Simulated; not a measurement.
# H2Be, a composed functional: a self-consistent calculation at fixed positions

Program: an electronic-structure code (development build), plane waves with its own PAW datasets. The cell is a known structure type with other elements put in, at an estimated volume. It was generated, and needn't be a real material.

## Input

Lengths are in Å, energies in eV and positions fractional. Keys for the starting density, mixing and convergence are left out.

```yaml
crystal:
  lattice:
    - [0.0, 1.823852, 1.823852]
    - [1.823852, 0.0, 1.823852]
    - [1.823852, 1.823852, 0.0]
  atoms:
    - { symbol: H, position: [0.25, 0.25, 0.25] }
    - { symbol: H, position: [0.75, 0.75, 0.75] }
    - { symbol: Be, position: [0.0, 0.0, 0.0] }
kpoints:
  mp_grid: { grid: [8, 8, 8], shift: [0.0, 0.0, 0.0] }
magnetization:
  spin_polarized: false
scf:
  occupations: { method: fermi_dirac, width: 0.1073 }
  lower_state_search: "off"
hamiltonian:
  pseudopotentials: { kind: paw }
  xc: { exchange: { slater: 0.17, b88: 0.83 }, correlation: lyp }
basis:
  ecutwfc: 420
```

## Result

- Free energy: -121.3284 eV per cell, -40.4428 eV per atom (its zero depends on the PAW datasets)
- Energy extrapolated to zero smearing: -121.3202 eV per cell
- Valence electrons: 4
- k-points at the start of the run: 29
- Spin: not polarised

Electrons near each atom are the smooth valence density's integral over a sphere (radii in Å: H 0.66, Be 1.31). The spheres may overlap, only waves up to 11 Å⁻¹ are summed, and the values aren't ionic charges.

| Atom | Electrons |
|---|---|
| H 1 | 0.82 |
| H 2 | 0.82 |
| Be 3 | 2.89 |

Long-wave Fourier components of the smooth valence density, as its integral over the cell times exp(-iG·r), in electrons:

| h k l | d, Å | Re | Im |
|---|---|---|---|
| 0 0 1 | 2.106 | 0.11 | 0.00 |
| 0 1 0 | 2.106 | 0.11 | 0.00 |
| 1 0 0 | 2.106 | 0.11 | 0.00 |
| 1 1 1 | 2.106 | 0.11 | 0.00 |
| 0 1 1 | 1.824 | -0.90 | 0.00 |
| 1 0 1 | 1.824 | -0.90 | 0.00 |
| 1 1 0 | 1.824 | -0.90 | 0.00 |
| 0 1 -1 | 1.290 | 0.38 | 0.00 |
| 1 0 -1 | 1.290 | 0.38 | 0.00 |
| 1 1 2 | 1.290 | 0.38 | 0.00 |
| 1 2 1 | 1.290 | 0.38 | 0.00 |
| 1 -1 0 | 1.290 | 0.38 | 0.00 |
| 2 1 1 | 1.290 | 0.38 | 0.00 |
| 0 1 2 | 1.100 | -0.03 | 0.00 |

This state isn't known to be the ground state.
